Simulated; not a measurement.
# Ir6P6Ca3, PBE: a self-consistent calculation at fixed positions

Program: an electronic-structure code (development build), plane waves with its own PAW datasets. The cell is disordered. It was generated, and needn't be a real material.

## Input

Lengths are in Å, energies in eV and positions fractional. Keys for the starting density, mixing and convergence are left out.

```yaml
crystal:
  lattice:
    - [7.995053, -0.079399, 0.363536]
    - [-0.460206, 5.604801, 0.369844]
    - [-0.042702, 0.902564, 6.033519]
  atoms:
    - { symbol: Ir, position: [0.759616, 0.998122, 0.328927] }
    - { symbol: Ir, position: [0.973568, 0.779059, 0.599807] }
    - { symbol: Ir, position: [0.91329, 0.448909, 0.305974] }
    - { symbol: Ir, position: [0.522653, 0.669066, 0.891456] }
    - { symbol: Ir, position: [0.318339, 0.938915, 0.601642] }
    - { symbol: Ir, position: [0.865249, 0.311199, 0.746956] }
    - { symbol: P, position: [0.090703, 0.476979, 0.976222] }
    - { symbol: P, position: [0.658211, 0.312564, 0.05125] }
    - { symbol: P, position: [0.117671, 0.135524, 0.33613] }
    - { symbol: P, position: [0.378556, 0.281469, 0.181999] }
    - { symbol: P, position: [0.611296, 0.07637, 0.663933] }
    - { symbol: P, position: [0.355189, 0.971231, 0.002024] }
    - { symbol: Ca, position: [0.578986, 0.524202, 0.420866] }
    - { symbol: Ca, position: [0.018794, 0.919861, 0.016713] }
    - { symbol: Ca, position: [0.215066, 0.434648, 0.589172] }
kpoints:
  mp_grid: { grid: [3, 4, 3], shift: [0.5, 0.0, 0.5] }
magnetization:
  spin_polarized: false
scf:
  occupations: { method: fermi_dirac }
  lower_state_search: "off"
hamiltonian:
  pseudopotentials: { kind: paw }
  xc: pbe
basis:
  ecutwfc: 420
```

## Result

- Free energy: -81595.3272 eV per cell, -5439.6885 eV per atom (its zero depends on the PAW datasets)
- Energy extrapolated to zero smearing: -81595.1338 eV per cell
- Valence electrons: 162
- k-points at the start of the run: 19
- Spin: not polarised

Electrons near each atom are the smooth valence density's integral over a sphere (radii in Å: Ir 1.40, P 1.39, Ca 1.40). The spheres may overlap, only waves up to 11 Å⁻¹ are summed, and the values aren't ionic charges.

| Atom | Electrons |
|---|---|
| Ir 1 | 16.00 |
| Ir 2 | 15.93 |
| Ir 3 | 16.05 |
| Ir 4 | 15.98 |
| Ir 5 | 15.97 |
| Ir 6 | 16.05 |
| P 7 | 4.66 |
| P 8 | 4.87 |
| P 9 | 4.99 |
| P 10 | 4.84 |
| P 11 | 4.76 |
| P 12 | 4.64 |
| Ca 13 | 8.71 |
| Ca 14 | 8.82 |
| Ca 15 | 8.80 |

Long-wave Fourier components of the smooth valence density, as the integral over the cell of the density times exp(-iG·r), in electrons:

| h k l | d, Å | Re | Im |
|---|---|---|---|
| 1 0 0 | 7.960 | 16.6 | 15.3 |
| 0 0 1 | 5.952 | -21.8 | 10.0 |
| 0 1 0 | 5.480 | -0.50 | 5.11 |
| 1 0 1 | 4.902 | 2.88 | -4.42 |
| 1 -1 0 | 4.737 | -11.3 | 0.67 |
| 1 0 -1 | 4.642 | -25.1 | 4.42 |
| 0 1 1 | 4.553 | -15.5 | -0.70 |
| 1 1 0 | 4.319 | 6.43 | -15.0 |
| 1 -1 -1 | 4.019 | 5.85 | 16.8 |
| 2 0 0 | 3.980 | 11.8 | 19.1 |
| 1 1 1 | 3.889 | 23.0 | -0.76 |
| 0 1 -1 | 3.656 | 6.43 | -0.23 |
| 1 -1 1 | 3.457 | 9.40 | 0.11 |
| 2 0 1 | 3.399 | 10.7 | -2.27 |

This state isn't known to be the ground state.
